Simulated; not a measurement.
# H4Y4C2, PBE: a self-consistent calculation at fixed positions

Program: an electronic-structure code (development build), plane waves with its own PAW datasets. The cell is strained, with displaced atoms. It was generated, and needn't be a real material.

## Input

Lengths are in Å, energies in eV and positions fractional. Keys for the starting density, mixing and convergence are left out.

```yaml
crystal:
  lattice:
    - [5.652122, 3.257225, -0.01128]
    - [-1.863064, 3.220892, 0.009127]
    - [1.87779, 3.246683, 6.033805]
  atoms:
    - { symbol: H, position: [0.30163, 0.677378, 0.629261] }
    - { symbol: H, position: [0.892747, 0.133961, 0.604698] }
    - { symbol: H, position: [0.12361, 0.757943, 0.393146] }
    - { symbol: H, position: [0.618592, 0.325325, 0.376195] }
    - { symbol: "Y", position: [0.062671, 0.367209, 0.234084] }
    - { symbol: "Y", position: [0.579281, 0.912406, 0.226507] }
    - { symbol: "Y", position: [0.461771, 0.178959, 0.736501] }
    - { symbol: "Y", position: [0.928443, 0.610713, 0.775624] }
    - { symbol: C, position: [1.0, 0.991252, 0.018262] }
    - { symbol: C, position: [0.500204, 0.449462, 0.005293] }
kpoints:
  mp_grid: { grid: [3, 5, 3], shift: [0.5, 0.5, 0.0] }
magnetization:
  spin_polarized: false
scf:
  occupations: { method: fermi_dirac }
  lower_state_search: "off"
hamiltonian:
  pseudopotentials: { kind: paw }
  xc: pbe
basis:
  ecutwfc: 420
```

## Result

- Free energy: -15964.3691 eV per cell, -1596.4369 eV per atom (its zero depends on the PAW datasets)
- Energy extrapolated to zero smearing: -15964.3375 eV per cell
- Valence electrons: 56
- k-points at the start of the run: 23
- Spin: not polarised

Electrons near each atom are the smooth valence density's integral over a sphere (radii in Å: H 0.66, Y 1.40, C 1.06). The spheres may overlap, only waves up to 11 Å⁻¹ are summed, and the values aren't ionic charges.

| Atom | Electrons |
|---|---|
| H 1 | 0.67 |
| H 2 | 0.69 |
| H 3 | 0.67 |
| H 4 | 0.70 |
| Y 5 | 8.90 |
| Y 6 | 8.95 |
| Y 7 | 8.84 |
| Y 8 | 8.92 |
| C 9 | 3.57 |
| C 10 | 3.58 |

Long-wave Fourier components of the smooth valence density, as its integral over the cell times exp(-iG·r), in electrons:

| h k l | d, Å | Re | Im |
|---|---|---|---|
| 0 0 1 | 6.035 | 7.55 | -0.59 |
| 1 0 0 | 5.747 | 0.25 | 2.18 |
| 1 0 1 | 5.731 | 0.64 | 0.19 |
| 0 1 1 | 3.561 | -0.34 | -2.92 |
| 0 1 0 | 3.551 | -0.99 | -3.52 |
| 1 0 -1 | 3.430 | 1.08 | 1.74 |
| 1 0 2 | 3.419 | -0.50 | 0.74 |
| 2 0 1 | 3.262 | -11.3 | 0.26 |
| 1 -1 0 | 3.234 | -4.39 | -1.49 |
| 1 1 1 | 3.230 | -6.86 | 1.43 |
| 0 0 2 | 3.017 | -15.3 | -2.49 |
| 2 0 0 | 2.874 | 18.2 | -1.80 |
| 2 0 2 | 2.865 | -8.79 | 0.07 |
| 1 -1 -1 | 2.858 | -11.9 | -0.90 |

This state isn't known to be the ground state.
